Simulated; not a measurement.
# TbO2, PBE +U: a self-consistent calculation at fixed positions

Program: an electronic-structure code (development build), plane waves with its own PAW datasets. The cell is a known structure type with other elements put in, at an estimated volume. It was generated, and needn't be a real material.

## Input

Lengths are in Å, energies in eV and positions fractional. Keys for the starting density, mixing and convergence are left out.

```yaml
crystal:
  lattice:
    - [0.0, 2.61515382, 2.61515382]
    - [2.61515382, 0.0, 2.61515382]
    - [2.61515382, 2.61515382, 0.0]
  atoms:
    - { symbol: Tb, position: [0.0, 0.0, 0.0], spin: 7.0 }
    - { symbol: O, position: [0.25, 0.25, 0.25] }
    - { symbol: O, position: [0.75, 0.75, 0.75] }
kpoints:
  mp_grid: { grid: [6, 6, 6], shift: [0.0, 0.0, 0.0] }
magnetization:
  spin_polarized: true
scf:
  occupations: { method: gaussian, width: 0.0281 }
hamiltonian:
  pseudopotentials: { kind: paw }
  xc: pbe
  hubbard:
    projectors: all-electron-ortho-atomic
    sites: [{ species: Tb, l: f, u_eff: 7.25 }]
basis:
  ecutwfc: 420
```

## Result

- Free energy: -11080.7681 eV per cell, -3693.5894 eV per atom (its zero depends on the PAW datasets)
- Energy extrapolated to zero smearing: -11080.7676 eV per cell
- Valence electrons: 31
- k-points at the start of the run: 16
- Spin: collinear
- Total spin moment of the cell: about 6.9 μB

Electrons near each atom are the smooth valence density's integral over a sphere (radii in Å: Tb 1.40, O 0.95). The spheres may overlap, only waves up to 11 Å⁻¹ are summed, and the values aren't ionic charges. The spin moments are the program's own, from other spheres that don't overlap.

| Atom | Electrons | Spin moment, μB |
|---|---|---|
| Tb 1 | 16.97 | 6.19 |
| O 2 | 5.71 | 0.27 |
| O 3 | 5.71 | 0.27 |

Eigenvalues of the Hubbard occupation matrices (spin up; spin down):

- Tb 1 4f: 1.00 1.00 1.00 1.00 1.00 1.00 1.00; 0.01 0.01 0.01 0.01 0.01 0.01 0.72

Long-wave Fourier components of the smooth valence density, as its integral over the cell times exp(-iG·r), in electrons:

| h k l | d, Å | Re | Im |
|---|---|---|---|
| 0 0 1 | 3.020 | 11.5 | 0.00 |
| 0 1 0 | 3.020 | 11.5 | 0.00 |
| 1 0 0 | 3.020 | 11.5 | 0.00 |
| 1 1 1 | 3.020 | 11.5 | 0.00 |
| 0 1 1 | 2.615 | 1.97 | 0.00 |
| 1 0 1 | 2.615 | 1.97 | 0.00 |
| 1 1 0 | 2.615 | 1.97 | 0.00 |
| 0 1 -1 | 1.849 | 12.1 | 0.00 |
| 1 0 -1 | 1.849 | 12.1 | 0.00 |
| 1 1 2 | 1.849 | 12.1 | 0.00 |
| 1 2 1 | 1.849 | 12.1 | 0.00 |
| 1 -1 0 | 1.849 | 12.1 | 0.00 |
| 2 1 1 | 1.849 | 12.1 | 0.00 |
| 0 1 2 | 1.577 | 5.02 | 0.00 |

This state isn't known to be the ground state. An open f shell has many self-consistent states, and a run often ends in a higher one.
